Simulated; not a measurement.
# F6BSn, r2SCAN: a self-consistent calculation at fixed positions

Program: an electronic-structure code (development build), plane waves with its own PAW datasets. The cell is disordered. It was generated, and needn't be a real material.

## Input

Lengths are in Å, energies in eV and positions fractional. Keys for the starting density, mixing and convergence are left out.

```yaml
crystal:
  lattice:
    - [3.606799, 0.426496, 3.413732]
    - [-0.075525, 4.889451, -0.6744]
    - [-1.524013, 0.08948, 4.418453]
  atoms:
    - { symbol: F, position: [0.966198, 0.479719, 0.479139] }
    - { symbol: F, position: [0.614078, 0.784119, 0.768144] }
    - { symbol: F, position: [0.242298, 0.585497, 0.036918] }
    - { symbol: F, position: [0.830264, 0.016238, 0.324369] }
    - { symbol: F, position: [0.943804, 0.300448, 0.019867] }
    - { symbol: F, position: [0.86359, 0.695692, 0.998095] }
    - { symbol: B, position: [0.594035, 0.248532, 0.825214] }
    - { symbol: Sn, position: [0.256491, 0.948275, 0.509436] }
kpoints:
  mp_grid: { grid: [4, 4, 4], shift: [0.0, 0.0, 0.5] }
magnetization:
  spin_polarized: false
scf:
  occupations: { method: fermi_dirac, width: 0.0183 }
  lower_state_search: "off"
hamiltonian:
  pseudopotentials: { kind: paw }
  xc: r2scan
basis:
  ecutwfc: 500
```

## Result

- Free energy: -11036.0580 eV per cell, -1379.5073 eV per atom (its zero depends on the PAW datasets)
- Energy extrapolated to zero smearing: -11036.0510 eV per cell
- Valence electrons: 59
- k-points at the start of the run: 32
- Spin: not polarised

Electrons near each atom are the smooth valence density's integral over a sphere (radii in Å: F 0.96, B 1.15, Sn 1.40). The spheres may overlap, only waves up to 11 Å⁻¹ are summed, and the values aren't ionic charges.

| Atom | Electrons |
|---|---|
| F 1 | 6.55 |
| F 2 | 6.54 |
| F 3 | 6.51 |
| F 4 | 6.55 |
| F 5 | 6.51 |
| F 6 | 6.49 |
| B 7 | 1.73 |
| Sn 8 | 11.67 |

Long-wave Fourier components of the smooth valence density, as its integral over the cell times exp(-iG·r), in electrons:

| h k l | d, Å | Re | Im |
|---|---|---|---|
| 0 1 0 | 4.907 | 1.94 | 9.53 |
| 1 0 0 | 4.538 | 12.9 | 2.28 |
| 0 0 1 | 4.233 | 0.76 | -0.24 |
| 1 0 1 | 4.038 | 1.52 | -2.30 |
| 0 1 -1 | 3.389 | -8.20 | 2.41 |
| 1 1 0 | 3.376 | -6.20 | -6.61 |
| 1 -1 0 | 3.289 | -8.31 | 4.95 |
| 1 -1 1 | 3.245 | 6.61 | 12.1 |
| 0 1 1 | 3.049 | -17.8 | -0.04 |
| 1 1 1 | 3.005 | 5.95 | 2.23 |
| 1 0 -1 | 2.605 | 1.69 | 12.9 |
| 2 0 1 | 2.469 | 11.3 | 5.20 |
| 0 2 0 | 2.454 | 4.42 | 1.90 |
| 1 1 -1 | 2.381 | -7.00 | 12.9 |

This state isn't known to be the ground state.
